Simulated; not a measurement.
# Lu2Si2Au2, PBEsol: a self-consistent calculation at fixed positions

Program: an electronic-structure code (development build), plane waves with its own PAW datasets. The cell matches entry 1510227 of the Crystallography Open Database, at 0.998 times its volume per atom.

## Input

Lengths are in Å, energies in eV and positions fractional. Keys for the starting density, mixing and convergence are left out.

```yaml
crystal:
  lattice:
    - [2.131779, 3.69235, 0.0]
    - [-2.131779, 3.69235, 0.0]
    - [0.0, 0.0, 7.145233]
  atoms:
    - { symbol: Lu, position: [0.0, 0.0, 0.0] }
    - { symbol: Lu, position: [0.0, 0.0, 0.5] }
    - { symbol: Si, position: [0.3333, 0.3334, 0.295] }
    - { symbol: Si, position: [0.3334, 0.3333, 0.705] }
    - { symbol: Au, position: [0.6667, 0.6666, 0.222] }
    - { symbol: Au, position: [0.6666, 0.6667, 0.778] }
kpoints:
  mp_grid: { grid: [5, 5, 3], shift: [0.0, 0.0, 0.0] }
magnetization:
  spin_polarized: false
scf:
  occupations: { method: fermi_dirac }
  lower_state_search: "off"
hamiltonian:
  pseudopotentials: { kind: paw }
  xc: pbesol
basis:
  ecutwfc: 420
```

## Result

- Free energy: -56485.1476 eV per cell, -9414.1913 eV per atom (its zero depends on the PAW datasets)
- Energy extrapolated to zero smearing: -56485.1231 eV per cell
- Valence electrons: 96
- k-points at the start of the run: 24
- Spin: not polarised

Electrons near each atom are the smooth valence density's integral over a sphere (radii in Å: Lu 1.40, Si 1.40, Au 1.40). The spheres may overlap, only waves up to 11 Å⁻¹ are summed, and the values aren't ionic charges.

| Atom | Electrons |
|---|---|
| Lu 1 | 22.91 |
| Lu 2 | 23.00 |
| Si 3 | 3.53 |
| Si 4 | 3.53 |
| Au 5 | 18.12 |
| Au 6 | 18.12 |

Long-wave Fourier components of the smooth valence density, as the integral over the cell of the density times exp(-iG·r), in electrons:

| h k l | d, Å | Re | Im |
|---|---|---|---|
| 0 0 1 | 7.145 | 4.25 | 0.00 |
| 1 1 0 | 3.692 | 22.8 | -20.7 |
| 0 1 0 | 3.692 | 22.8 | 20.7 |
| 1 0 0 | 3.692 | 22.8 | 20.7 |
| 0 0 2 | 3.573 | 9.90 | 0.00 |
| 1 1 1 | 3.280 | -1.83 | -4.51 |
| 1 1 -1 | 3.280 | -1.83 | -4.51 |
| 0 1 1 | 3.280 | -1.83 | 4.52 |
| 0 1 -1 | 3.280 | -1.82 | 4.50 |
| 1 0 1 | 3.280 | -1.82 | 4.50 |
| 1 0 -1 | 3.280 | -1.83 | 4.52 |
| 1 1 2 | 2.567 | 40.8 | 15.3 |
| 1 1 -2 | 2.567 | 40.8 | 15.3 |
| 0 1 2 | 2.567 | 40.8 | -15.3 |

This state isn't known to be the ground state.
